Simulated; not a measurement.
# I2Zn2O8H2, a composed functional: a self-consistent calculation at fixed positions

Program: an electronic-structure code (development build), plane waves with its own PAW datasets. The cell is strained, with displaced atoms. It was generated, and needn't be a real material.

## Input

Lengths are in Å, energies in eV and positions fractional. Keys for the starting density, mixing and convergence are left out.

```yaml
crystal:
  lattice:
    - [4.71277, 0.02091, 0.01317]
    - [2.33126, -5.655239, -0.00123]
    - [-0.015712, -0.008794, -6.393553]
  atoms:
    - { symbol: I, position: [0.777815, 0.385947, 0.64334] }
    - { symbol: I, position: [0.164528, 0.612664, 0.145995] }
    - { symbol: Zn, position: [0.456638, 0.003796, 0.889144] }
    - { symbol: Zn, position: [0.465213, 0.996646, 0.395877] }
    - { symbol: O, position: [0.704022, 0.11369, 0.641696] }
    - { symbol: O, position: [0.8201, 0.88227, 0.14408] }
    - { symbol: O, position: [0.038389, 0.308553, 0.431408] }
    - { symbol: O, position: [0.360725, 0.685815, 0.929419] }
    - { symbol: O, position: [0.577757, 0.315659, 0.429104] }
    - { symbol: O, position: [0.897568, 0.684775, 0.929544] }
    - { symbol: O, position: [0.204969, 0.180018, 0.152748] }
    - { symbol: O, position: [0.391468, 0.818106, 0.648768] }
    - { symbol: H, position: [0.035354, 0.335111, 0.139732] }
    - { symbol: H, position: [0.367572, 0.662651, 0.639592] }
kpoints:
  mp_grid: { grid: [4, 3, 3], shift: [0.5, 0.0, 0.0] }
magnetization:
  spin_polarized: false
scf:
  occupations: { method: gaussian, width: 0.0157 }
  lower_state_search: "off"
hamiltonian:
  pseudopotentials: { kind: paw }
  xc:
    exchange: { pbe: { weight: 1.0, kappa: 0.615, mu: 0.1773 } }
    correlation: pbe
basis:
  ecutwfc: 420
```

## Result

- Free energy: -26051.6353 eV per cell, -1860.8311 eV per atom (its zero depends on the PAW datasets)
- Energy extrapolated to zero smearing: -26051.6353 eV per cell
- Valence electrons: 108
- k-points at the start of the run: 18
- Spin: not polarised

Electrons near each atom are the smooth valence density's integral over a sphere (radii in Å: I 1.40, Zn 1.40, O 0.95, H 0.66). The spheres may overlap, only waves up to 11 Å⁻¹ are summed, and the values aren't ionic charges.

| Atom | Electrons |
|---|---|
| I 1 | 16.29 |
| I 2 | 16.18 |
| Zn 3 | 11.27 |
| Zn 4 | 11.30 |
| O 5 | 5.74 |
| O 6 | 5.72 |
| O 7 | 5.79 |
| O 8 | 5.75 |
| O 9 | 5.76 |
| O 10 | 5.75 |
| O 11 | 5.79 |
| O 12 | 5.79 |
| H 13 | 1.04 |
| H 14 | 1.00 |

Long-wave Fourier components of the smooth valence density, as its integral over the cell times exp(-iG·r), in electrons:

| h k l | d, Å | Re | Im |
|---|---|---|---|
| 0 0 1 | 6.394 | -0.67 | 0.11 |
| 0 1 0 | 5.665 | 3.29 | -0.07 |
| 1 0 0 | 4.365 | -10.6 | -2.15 |
| 1 1 0 | 4.338 | -10.5 | -2.52 |
| 0 1 1 | 4.246 | 1.15 | 25.4 |
| 0 1 -1 | 4.234 | -1.99 | 24.7 |
| 1 0 -1 | 3.615 | 25.4 | -5.00 |
| 1 1 -1 | 3.596 | -25.3 | 5.41 |
| 1 0 1 | 3.595 | -7.77 | -26.4 |
| 1 1 1 | 3.583 | 8.50 | 25.2 |
| 0 0 2 | 3.197 | 5.18 | -7.83 |
| 1 -1 0 | 2.960 | -34.2 | -1.12 |
| 1 2 0 | 2.935 | -34.7 | -1.75 |
| 0 2 0 | 2.833 | 2.18 | -0.26 |

This state isn't known to be the ground state.
